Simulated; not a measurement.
# NiCuAs2O7, r2SCAN with spin-orbit coupling: a self-consistent calculation at fixed positions

Program: an electronic-structure code (development build), plane waves with its own PAW datasets. The cell is a crystal's, with a point defect. It was generated, and needn't be a real material.

## Input

Lengths are in Å, energies in eV and positions fractional. Keys for the starting density, mixing and convergence are left out.

```yaml
crystal:
  lattice:
    - [3.491474, 4.091248, 0.009285]
    - [3.53556, -4.129054, 0.024764]
    - [1.642034, -0.000412, -4.549758]
  atoms:
    - { symbol: Ni, position: [0.329364, 0.678951, 0.470561] }
    - { symbol: Cu, position: [0.673432, 0.318951, 0.523354] }
    - { symbol: As, position: [0.220444, 0.216721, 0.088756] }
    - { symbol: As, position: [0.817783, 0.787856, 0.904922] }
    - { symbol: O, position: [0.997903, 0.008131, 0.008937] }
    - { symbol: O, position: [0.368177, 0.394482, 0.77751] }
    - { symbol: O, position: [0.606586, 0.61146, 0.234064] }
    - { symbol: O, position: [0.381683, 0.057632, 0.304723] }
    - { symbol: O, position: [0.957517, 0.607448, 0.675468] }
    - { symbol: O, position: [0.611187, 0.942134, 0.676496] }
    - { symbol: O, position: [0.064066, 0.412506, 0.311688] }
kpoints:
  mp_grid: { grid: [4, 4, 4], shift: [0.5, 0.0, 0.5] }
magnetization:
  noncollinear: true
  spin_orbit: true
scf:
  occupations: { method: cold, width: 0.1463 }
hamiltonian:
  pseudopotentials: { kind: paw_fr }
  xc: r2scan
basis:
  ecutwfc: 500
```

## Result

- Free energy: -26167.4917 eV per cell, -2378.8629 eV per atom (its zero depends on the PAW datasets)
- Energy extrapolated to zero smearing: -26167.4863 eV per cell
- Valence electrons: 109
- k-points at the start of the run: 32
- Spin: spinor wavefunctions, with every site's spin moment under 0.01 μB

Electrons near each atom are the smooth valence density's integral over a sphere (radii in Å: Ni 1.38, Cu 1.40, As 1.40, O 0.95). The spheres may overlap, only waves up to 11 Å⁻¹ are summed, and the values aren't ionic charges.

| Atom | Electrons |
|---|---|
| Ni 1 | 17.98 |
| Cu 2 | 18.73 |
| As 3 | 16.89 |
| As 4 | 16.00 |
| O 5 | 6.02 |
| O 6 | 6.01 |
| O 7 | 5.85 |
| O 8 | 5.77 |
| O 9 | 5.69 |
| O 10 | 5.61 |
| O 11 | 5.65 |

Long-wave Fourier components of the smooth valence density, as its integral over the cell times exp(-iG·r), in electrons:

| h k l | d, Å | Re | Im |
|---|---|---|---|
| 0 1 0 | 5.185 | -10.3 | -0.67 |
| 1 0 0 | 5.128 | -8.55 | -1.28 |
| 0 0 1 | 4.558 | -13.5 | -0.82 |
| 1 -1 0 | 4.110 | 8.51 | -1.61 |
| 0 1 1 | 3.974 | 11.1 | 0.06 |
| 1 0 1 | 3.960 | 4.47 | -0.39 |
| 1 1 0 | 3.311 | -0.53 | 3.28 |
| 1 1 1 | 3.245 | -51.4 | 1.23 |
| 1 -1 1 | 3.058 | 45.8 | -0.71 |
| 0 1 -1 | 3.052 | 27.0 | -0.42 |
| 1 -1 -1 | 3.047 | 39.1 | -0.82 |
| 1 0 -1 | 3.035 | 36.9 | -4.14 |
| 0 2 0 | 2.593 | -18.4 | 0.24 |
| 2 0 0 | 2.564 | -16.8 | 2.31 |

A later search on this cell and these settings reached a lower state, so the state above isn't the ground state.
